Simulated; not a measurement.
# Mg4Si2Ti, a composed functional: a self-consistent calculation at fixed positions

Program: an electronic-structure code (development build), plane waves with its own PAW datasets. The cell is a crystal's, with a point defect. It was generated, and needn't be a real material.

## Input

Lengths are in Å, energies in eV and positions fractional. Keys for the starting density, mixing and convergence are left out.

```yaml
crystal:
  lattice:
    - [-3.426944, 6.488995, 3.580273]
    - [3.271651, 0.033923, 3.357134]
    - [3.233018, 3.111257, 0.072556]
  atoms:
    - { symbol: Mg, position: [0.120517, 0.364494, 0.25067] }
    - { symbol: Mg, position: [0.625178, 0.873722, 0.235841] }
    - { symbol: Mg, position: [0.372302, 0.177294, 0.715997] }
    - { symbol: Mg, position: [0.869172, 0.621008, 0.760246] }
    - { symbol: Si, position: [0.996234, 0.995468, 0.016026] }
    - { symbol: Si, position: [0.490676, 0.50038, 0.023672] }
    - { symbol: Ti, position: [0.818408, 0.209079, 0.482979] }
kpoints:
  mp_grid: { grid: [3, 5, 5], shift: [0.5, 0.5, 0.0] }
magnetization:
  spin_polarized: false
scf:
  occupations: { method: fermi_dirac }
  lower_state_search: "off"
hamiltonian:
  pseudopotentials: { kind: paw }
  xc: { exchange: { b88: 0.86, rpbe: 0.14 }, correlation: pbe }
basis:
  ecutwfc: 420
```

## Result

- Free energy: -11484.9373 eV per cell, -1640.7053 eV per atom (its zero depends on the PAW datasets)
- Energy extrapolated to zero smearing: -11484.8509 eV per cell
- Valence electrons: 60
- k-points at the start of the run: 38
- Spin: not polarised

Electrons near each atom are the smooth valence density's integral over a sphere (radii in Å: Mg 1.40, Si 1.40, Ti 1.40). The spheres may overlap, only waves up to 11 Å⁻¹ are summed, and the values aren't ionic charges.

| Atom | Electrons |
|---|---|
| Mg 1 | 9.10 |
| Mg 2 | 8.99 |
| Mg 3 | 8.92 |
| Mg 4 | 9.23 |
| Si 5 | 3.24 |
| Si 6 | 3.18 |
| Ti 7 | 10.97 |

Long-wave Fourier components of the smooth valence density, as its integral over the cell times exp(-iG·r), in electrons:

| h k l | d, Å | Re | Im |
|---|---|---|---|
| 1 0 0 | 7.829 | 4.69 | 10.2 |
| 0 1 0 | 3.973 | 0.34 | -10.4 |
| 0 1 1 | 3.932 | -2.62 | 8.14 |
| 2 0 0 | 3.914 | -2.14 | 7.06 |
| 1 1 1 | 3.791 | -7.14 | 0.27 |
| 1 0 1 | 3.764 | -1.89 | -6.18 |
| 1 -1 0 | 3.742 | 0.18 | 6.03 |
| 0 0 1 | 3.678 | -5.41 | -1.56 |
| 1 1 0 | 3.372 | -18.6 | -0.17 |
| 1 -1 -1 | 3.289 | -21.2 | -5.82 |
| 2 0 1 | 3.164 | -20.7 | -8.27 |
| 2 1 1 | 3.055 | -3.14 | -5.82 |
| 1 0 -1 | 3.016 | -2.80 | -4.28 |
| 2 -1 0 | 2.986 | -7.84 | -5.01 |

This state isn't known to be the ground state.
